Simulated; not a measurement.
# GaAu3, PBE: a self-consistent calculation at fixed positions

Program: an electronic-structure code (development build), plane waves with its own PAW datasets. The cell is a known structure type with other elements put in, then strained and with its atoms displaced. It was generated, and needn't be a real material.

## Input

Lengths are in Å, energies in eV and positions fractional. Keys for the starting density, mixing and convergence are left out.

```yaml
crystal:
  lattice:
    - [2.664573, -0.007619, -0.111035]
    - [-0.012228, 4.552513, 0.025383]
    - [-0.192465, 0.027413, 4.69658]
  atoms:
    - { symbol: Ga, position: [0.904619, 0.939822, 0.968201] }
    - { symbol: Au, position: [0.473272, 0.981518, 0.535761] }
    - { symbol: Au, position: [0.876448, 0.508506, 0.67361] }
    - { symbol: Au, position: [0.348888, 0.463382, 0.141754] }
kpoints:
  mp_grid: { grid: [7, 4, 4], shift: [0.0, 0.5, 0.0] }
magnetization:
  spin_polarized: false
scf:
  occupations: { method: fermi_dirac, width: 0.0697 }
  lower_state_search: "off"
hamiltonian:
  pseudopotentials: { kind: paw }
  xc: pbe
basis:
  ecutwfc: 420
```

## Result

- Free energy: -43228.0165 eV per cell, -10807.0041 eV per atom (its zero depends on the PAW datasets)
- Energy extrapolated to zero smearing: -43228.0073 eV per cell
- Valence electrons: 70
- k-points at the start of the run: 56
- Spin: not polarised

Electrons near each atom are the smooth valence density's integral over a sphere (radii in Å: Ga 1.40, Au 1.40). The spheres may overlap, only waves up to 11 Å⁻¹ are summed, and the values aren't ionic charges.

| Atom | Electrons |
|---|---|
| Ga 1 | 12.73 |
| Au 2 | 18.38 |
| Au 3 | 18.47 |
| Au 4 | 18.26 |

Long-wave Fourier components of the smooth valence density, as its integral over the cell times exp(-iG·r), in electrons:

| h k l | d, Å | Re | Im |
|---|---|---|---|
| 0 0 1 | 4.684 | -1.69 | 7.29 |
| 0 1 0 | 4.552 | -4.81 | 3.11 |
| 0 1 1 | 3.283 | -9.30 | 2.83 |
| 0 1 -1 | 3.247 | -1.56 | -3.02 |
| 1 0 0 | 2.658 | -1.91 | 1.88 |
| 1 0 -1 | 2.398 | 20.9 | -11.1 |
| 0 0 2 | 2.342 | 8.15 | -16.9 |
| 1 -1 0 | 2.300 | -0.57 | 0.56 |
| 1 1 0 | 2.290 | -7.28 | 6.23 |
| 0 2 0 | 2.276 | 30.1 | 10.1 |
| 1 0 1 | 2.234 | -2.76 | 6.93 |
| 1 -1 -1 | 2.131 | 11.7 | 17.4 |
| 1 1 -1 | 2.113 | 6.35 | 23.1 |
| 0 1 2 | 2.092 | 16.8 | 16.0 |

This state isn't known to be the ground state.
